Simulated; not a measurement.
# TaSe2PbBr2O2Sm2, PBE: a self-consistent calculation at fixed positions

Program: an electronic-structure code (development build), plane waves with its own PAW datasets. The cell is a stack of two films. It was generated, and needn't be a real material.

## Input

Lengths are in Å, energies in eV and positions fractional. Keys for the starting density, mixing and convergence are left out.

```yaml
crystal:
  lattice:
    - [8.705166, -0.158897, 0.025891]
    - [-0.06801, 3.672462, 0.040254]
    - [0.022441, 0.081518, 7.693427]
  atoms:
    - { symbol: Ta, position: [0.566115, 0.456954, 0.263976] }
    - { symbol: Se, position: [0.375675, 0.945874, 0.134035] }
    - { symbol: Se, position: [0.761093, 0.955988, 0.130621] }
    - { symbol: Pb, position: [0.076735, 0.958885, 0.136974] }
    - { symbol: Br, position: [0.296612, 0.128312, 0.596236] }
    - { symbol: Br, position: [0.99157, 0.651452, 0.852927] }
    - { symbol: O, position: [0.640497, 0.642081, 0.594854] }
    - { symbol: O, position: [0.642895, 0.130525, 0.85564] }
    - { symbol: Sm, position: [0.791574, 0.141799, 0.592523] }
    - { symbol: Sm, position: [0.495187, 0.645014, 0.855207] }
kpoints:
  mp_grid: { grid: [2, 5, 3], shift: [0.5, 0.0, 0.0] }
magnetization:
  spin_polarized: false
scf:
  occupations: { method: fermi_dirac }
  lower_state_search: "off"
hamiltonian:
  pseudopotentials: { kind: paw }
  xc: pbe
basis:
  ecutwfc: 420
```

## Result

- Free energy: -55965.2738 eV per cell, -5596.5274 eV per atom (its zero depends on the PAW datasets)
- Energy extrapolated to zero smearing: -55964.5002 eV per cell
- Valence electrons: 117
- k-points at the start of the run: 15
- Spin: not polarised

Electrons near each atom are the smooth valence density's integral over a sphere (radii in Å: Ta 1.40, Se 1.40, Pb 1.40, Br 1.40, O 0.95, Sm 1.40). The spheres may overlap, only waves up to 11 Å⁻¹ are summed, and the values aren't ionic charges.

| Atom | Electrons |
|---|---|
| Ta 1 | 10.92 |
| Se 2 | 15.28 |
| Se 3 | 15.03 |
| Pb 4 | 12.07 |
| Br 5 | 6.04 |
| Br 6 | 6.16 |
| O 7 | 5.62 |
| O 8 | 5.64 |
| Sm 9 | 13.76 |
| Sm 10 | 13.85 |

Long-wave Fourier components of the smooth valence density, as its integral over the cell times exp(-iG·r), in electrons:

| h k l | d, Å | Re | Im |
|---|---|---|---|
| 1 0 0 | 8.701 | -23.0 | 20.2 |
| 0 0 1 | 7.692 | 21.5 | -7.71 |
| 1 0 1 | 5.782 | -10.5 | -8.87 |
| 1 0 -1 | 5.744 | 2.61 | -6.67 |
| 2 0 0 | 4.350 | -1.21 | -1.01 |
| 0 0 2 | 3.846 | -9.41 | -31.9 |
| 2 0 1 | 3.797 | 14.9 | 3.19 |
| 2 0 -1 | 3.776 | 13.7 | -1.96 |
| 0 1 0 | 3.670 | 25.1 | 8.30 |
| 1 0 2 | 3.526 | 12.5 | -7.92 |
| 1 0 -2 | 3.509 | 3.76 | 9.21 |
| 1 -1 0 | 3.427 | 5.02 | 5.67 |
| 0 1 1 | 3.341 | 16.2 | -0.48 |
| 1 1 0 | 3.338 | 17.0 | -4.35 |

This state isn't known to be the ground state.
